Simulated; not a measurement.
# GaO2Cu, r2SCAN: a self-consistent calculation at fixed positions

Program: an electronic-structure code (development build), plane waves with its own PAW datasets. The cell is strained, with displaced atoms. It was generated, and needn't be a real material.

## Input

Lengths are in Å, energies in eV and positions fractional. Keys for the starting density, mixing and convergence are left out.

```yaml
crystal:
  lattice:
    - [0.785996, -1.341277, -2.628823]
    - [0.017557, 1.588994, -2.64963]
    - [5.219165, 1.351348, 2.594493]
  atoms:
    - { symbol: Ga, position: [0.49428, 0.524075, 0.507867] }
    - { symbol: O, position: [0.113867, 0.077147, 0.327348] }
    - { symbol: O, position: [0.904334, 0.848464, 0.68232] }
    - { symbol: Cu, position: [0.995516, 0.998396, 0.996399] }
kpoints:
  mp_grid: { grid: [7, 7, 3], shift: [0.0, 0.0, 0.5] }
magnetization:
  spin_polarized: false
scf:
  occupations: { method: fermi_dirac, width: 0.0442 }
hamiltonian:
  pseudopotentials: { kind: paw }
  xc: r2scan
basis:
  ecutwfc: 500
```

## Result

- Free energy: -11559.2626 eV per cell, -2889.8156 eV per atom (its zero depends on the PAW datasets)
- Energy extrapolated to zero smearing: -11559.2626 eV per cell
- Valence electrons: 44
- k-points at the start of the run: 74
- Spin: not polarised

Electrons near each atom are the smooth valence density's integral over a sphere (radii in Å: Ga 1.40, O 0.95, Cu 1.40). The spheres may overlap, only waves up to 11 Å⁻¹ are summed, and the values aren't ionic charges.

| Atom | Electrons |
|---|---|
| Ga 1 | 12.65 |
| O 2 | 5.76 |
| O 3 | 5.81 |
| Cu 4 | 18.93 |

Long-wave Fourier components of the smooth valence density, as the integral over the cell of the density times exp(-iG·r), in electrons:

| h k l | d, Å | Re | Im |
|---|---|---|---|
| 0 0 1 | 5.732 | 1.18 | 1.09 |
| 0 0 2 | 2.866 | 17.7 | 0.12 |
| 1 1 -1 | 2.636 | 11.7 | 2.11 |
| 0 1 0 | 2.621 | 11.3 | 2.83 |
| 1 0 0 | 2.593 | 11.6 | -0.28 |
| 1 1 0 | 2.560 | 23.1 | -0.14 |
| 0 1 -1 | 2.530 | 23.4 | -0.45 |
| 1 0 -1 | 2.501 | 22.9 | 0.71 |
| 0 1 1 | 2.260 | 13.6 | -2.44 |
| 1 1 -2 | 2.258 | 14.0 | -1.72 |
| 1 0 1 | 2.245 | 13.7 | 1.09 |
| 1 1 1 | 2.122 | -1.55 | 1.01 |
| 0 1 -2 | 2.095 | -1.47 | -1.88 |
| 1 0 -2 | 2.077 | -1.55 | -1.20 |

This state isn't known to be the ground state.
